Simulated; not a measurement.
# B2Pb2, HSE06: a self-consistent calculation at fixed positions

Program: an electronic-structure code (development build), plane waves with its own PAW datasets. The cell is a known structure type with other elements put in, at an estimated volume. It was generated, and needn't be a real material.

## Input

Lengths are in Å, energies in eV and positions fractional. Keys for the starting density, mixing and convergence are left out.

```yaml
crystal:
  lattice:
    - [4.331758, 0.0, 0.0]
    - [0.0, 4.331758, 0.0]
    - [0.0, 0.0, 4.227546]
  atoms:
    - { symbol: B, position: [0.0, 0.0, 0.0] }
    - { symbol: B, position: [0.5, 0.5, 0.0] }
    - { symbol: Pb, position: [0.0, 0.5, 0.3918] }
    - { symbol: Pb, position: [0.5, 0.0, 0.6082] }
kpoints:
  mp_grid: { grid: [3, 3, 3], shift: [0, 0, 0] }
magnetization:
  spin_polarized: false
scf:
  occupations: { method: gaussian, width: 0.082 }
hamiltonian:
  pseudopotentials: { kind: paw }
  xc: hse06
basis:
  ecutwfc: 420
```

## Result

The hybrid ran on the mesh above. Its free energy and density were then corrected to a 4×4×4 mesh, by adding the change that a PBE run showed between the two meshes.

- Free energy: -24125.1359 eV per cell, -6031.2840 eV per atom (its zero depends on the PAW datasets)
- Valence electrons: 34
- k-points at the start of the run: 6
- Spin: not polarised

Electrons near each atom are the smooth valence density's integral over a sphere (radii in Å: B 1.15, Pb 1.40). The spheres may overlap, only waves up to 11 Å⁻¹ are summed, and the values aren't ionic charges.

| Atom | Electrons |
|---|---|
| B 1 | 2.16 |
| B 2 | 2.16 |
| Pb 3 | 12.02 |
| Pb 4 | 12.02 |

Long-wave Fourier components of the smooth valence density, as its integral over the cell times exp(-iG·r), in electrons:

| h k l | d, Å | Re | Im |
|---|---|---|---|
| 0 0 1 | 4.228 | -11.5 | 0.00 |
| 1 1 0 | 3.063 | -12.7 | 0.00 |
| 1 -1 0 | 3.063 | -12.7 | 0.00 |
| 0 1 1 | 3.026 | 0.00 | 9.40 |
| 0 1 -1 | 3.026 | 0.00 | -9.40 |
| 1 0 1 | 3.026 | 0.00 | -9.40 |
| 1 0 -1 | 3.026 | 0.00 | 9.40 |
| 1 1 1 | 2.480 | 10.9 | 0.00 |
| 1 1 -1 | 2.480 | 10.9 | 0.00 |
| 1 -1 1 | 2.480 | 10.9 | 0.00 |
| 1 -1 -1 | 2.480 | 10.9 | 0.00 |
| 0 2 0 | 2.166 | 10.8 | 0.00 |
| 2 0 0 | 2.166 | 10.8 | 0.00 |
| 0 0 2 | 2.114 | 2.84 | 0.00 |

This state isn't known to be the ground state.
